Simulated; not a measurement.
# K2MnSe2O6, a composed functional: a self-consistent calculation at fixed positions

Program: an electronic-structure code (development build), plane waves with its own PAW datasets. The cell is strained, with displaced atoms. It was generated, and needn't be a real material.

## Input

Lengths are in Å, energies in eV and positions fractional. Keys for the starting density, mixing and convergence are left out.

```yaml
crystal:
  lattice:
    - [2.780074, 4.85647, 0.054977]
    - [-2.758775, 4.844173, 0.01312]
    - [0.039284, -3.18998, 6.568486]
  atoms:
    - { symbol: K, position: [0.220022, 0.200734, 0.600781] }
    - { symbol: K, position: [0.808182, 0.831762, 0.411939] }
    - { symbol: Mn, position: [0.996493, 0.977873, 0.006501] }
    - { symbol: Se, position: [0.635401, 0.626201, 0.900694] }
    - { symbol: Se, position: [0.362467, 0.346691, 0.101875] }
    - { symbol: O, position: [0.746503, 0.306259, 0.777223] }
    - { symbol: O, position: [0.715702, 0.754465, 0.764317] }
    - { symbol: O, position: [0.273063, 0.726647, 0.758783] }
    - { symbol: O, position: [0.241513, 0.780405, 0.240869] }
    - { symbol: O, position: [0.724769, 0.240489, 0.251593] }
    - { symbol: O, position: [0.227842, 0.319765, 0.260567] }
kpoints:
  mp_grid: { grid: [4, 4, 3], shift: [0.0, 0.5, 0.5] }
magnetization:
  spin_polarized: false
scf:
  occupations: { method: fermi_dirac }
  lower_state_search: "off"
hamiltonian:
  pseudopotentials: { kind: paw }
  xc: { exchange: { pbe: 0.25, slater: 0.75 }, correlation: pbe }
basis:
  ecutwfc: 420
```

## Result

- Free energy: -20878.4286 eV per cell, -1898.0390 eV per atom (its zero depends on the PAW datasets)
- Energy extrapolated to zero smearing: -20878.2664 eV per cell
- Valence electrons: 101
- k-points at the start of the run: 24
- Spin: not polarised

Electrons near each atom are the smooth valence density's integral over a sphere (radii in Å: K 1.40, Mn 1.40, Se 1.40, O 0.95). The spheres may overlap, only waves up to 11 Å⁻¹ are summed, and the values aren't ionic charges.

| Atom | Electrons |
|---|---|
| K 1 | 7.82 |
| K 2 | 7.82 |
| Mn 3 | 14.03 |
| Se 4 | 17.14 |
| Se 5 | 15.88 |
| O 6 | 5.84 |
| O 7 | 5.66 |
| O 8 | 5.57 |
| O 9 | 5.46 |
| O 10 | 5.53 |
| O 11 | 5.65 |

Long-wave Fourier components of the smooth valence density, as its integral over the cell times exp(-iG·r), in electrons:

| h k l | d, Å | Re | Im |
|---|---|---|---|
| 0 0 1 | 6.590 | 25.7 | -0.34 |
| 1 0 0 | 4.702 | -2.76 | -0.28 |
| 1 1 -1 | 4.696 | -5.97 | -0.15 |
| 0 1 0 | 4.659 | -2.26 | 0.58 |
| 1 1 0 | 4.378 | 8.44 | 2.78 |
| 0 1 -1 | 4.329 | 9.78 | 4.83 |
| 1 0 -1 | 4.299 | 10.3 | 4.44 |
| 1 0 1 | 3.484 | -17.3 | -1.64 |
| 1 1 -2 | 3.438 | -18.0 | 0.27 |
| 0 1 1 | 3.434 | -18.5 | -1.70 |
| 0 0 2 | 3.295 | -5.96 | 1.75 |
| 1 1 1 | 3.085 | 34.9 | -1.00 |
| 0 1 -2 | 3.061 | 33.3 | 3.40 |
| 1 0 -2 | 3.028 | 34.7 | 1.78 |

This state isn't known to be the ground state.
